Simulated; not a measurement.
# KZn4P3, PBE: a self-consistent calculation at fixed positions

Program: an electronic-structure code (development build), plane waves with its own PAW datasets. The cell is strained, with displaced atoms. It was generated, and needn't be a real material.

## Input

Lengths are in Å, energies in eV and positions fractional. Keys for the starting density, mixing and convergence are left out.

```yaml
crystal:
  lattice:
    - [4.006853, 0.075535, -0.055981]
    - [-1.938011, 3.472021, -0.047297]
    - [-0.201293, -2.584724, 11.500148]
  atoms:
    - { symbol: K, position: [0.462925, 0.96256, 0.496632] }
    - { symbol: Zn, position: [0.311238, 0.598686, 0.907335] }
    - { symbol: Zn, position: [0.677798, 0.358428, 0.092881] }
    - { symbol: Zn, position: [0.059689, 0.180444, 0.267247] }
    - { symbol: Zn, position: [0.902046, 0.792448, 0.732608] }
    - { symbol: P, position: [0.282303, 0.496825, 0.704111] }
    - { symbol: P, position: [0.762798, 0.53897, 0.296017] }
    - { symbol: P, position: [0.977766, 0.988841, 0.989383] }
kpoints:
  mp_grid: { grid: [5, 5, 2], shift: [0.0, 0.5, 0.5] }
magnetization:
  spin_polarized: false
scf:
  occupations: { method: methfessel_paxton, width: 0.0166 }
  lower_state_search: "off"
hamiltonian:
  pseudopotentials: { kind: paw }
  xc: pbe
basis:
  ecutwfc: 420
```

## Result

- Free energy: -17083.0752 eV per cell, -2135.3844 eV per atom (its zero depends on the PAW datasets)
- Energy extrapolated to zero smearing: -17083.0752 eV per cell
- Valence electrons: 72
- k-points at the start of the run: 25
- Spin: not polarised

Electrons near each atom are the smooth valence density's integral over a sphere (radii in Å: K 1.40, Zn 1.40, P 1.39). The spheres may overlap, only waves up to 11 Å⁻¹ are summed, and the values aren't ionic charges.

| Atom | Electrons |
|---|---|
| K 1 | 7.87 |
| Zn 2 | 11.33 |
| Zn 3 | 11.24 |
| Zn 4 | 11.43 |
| Zn 5 | 11.47 |
| P 6 | 4.76 |
| P 7 | 4.71 |
| P 8 | 4.56 |

Long-wave Fourier components of the smooth valence density, as the integral over the cell of the density times exp(-iG·r), in electrons:

| h k l | d, Å | Re | Im |
|---|---|---|---|
| 0 0 1 | 11.439 | 10.4 | 0.14 |
| 0 0 2 | 5.720 | -7.86 | 0.78 |
| 0 0 3 | 3.813 | 3.68 | 0.17 |
| 0 1 -1 | 3.502 | 9.61 | -0.50 |
| 1 0 0 | 3.498 | 5.01 | 0.69 |
| 1 0 -1 | 3.491 | -5.04 | 2.33 |
| 1 -1 0 | 3.407 | 5.12 | 1.24 |
| 0 1 0 | 3.407 | -3.62 | 0.76 |
| 1 -1 1 | 3.356 | -0.58 | 2.36 |
| 0 1 -2 | 3.294 | 8.05 | 0.49 |
| 1 0 1 | 3.217 | 4.31 | 0.08 |
| 1 0 -2 | 3.200 | -34.6 | -3.94 |
| 1 -1 -1 | 3.182 | 2.44 | -1.09 |
| 0 1 1 | 3.070 | -34.6 | -4.87 |

This state isn't known to be the ground state.
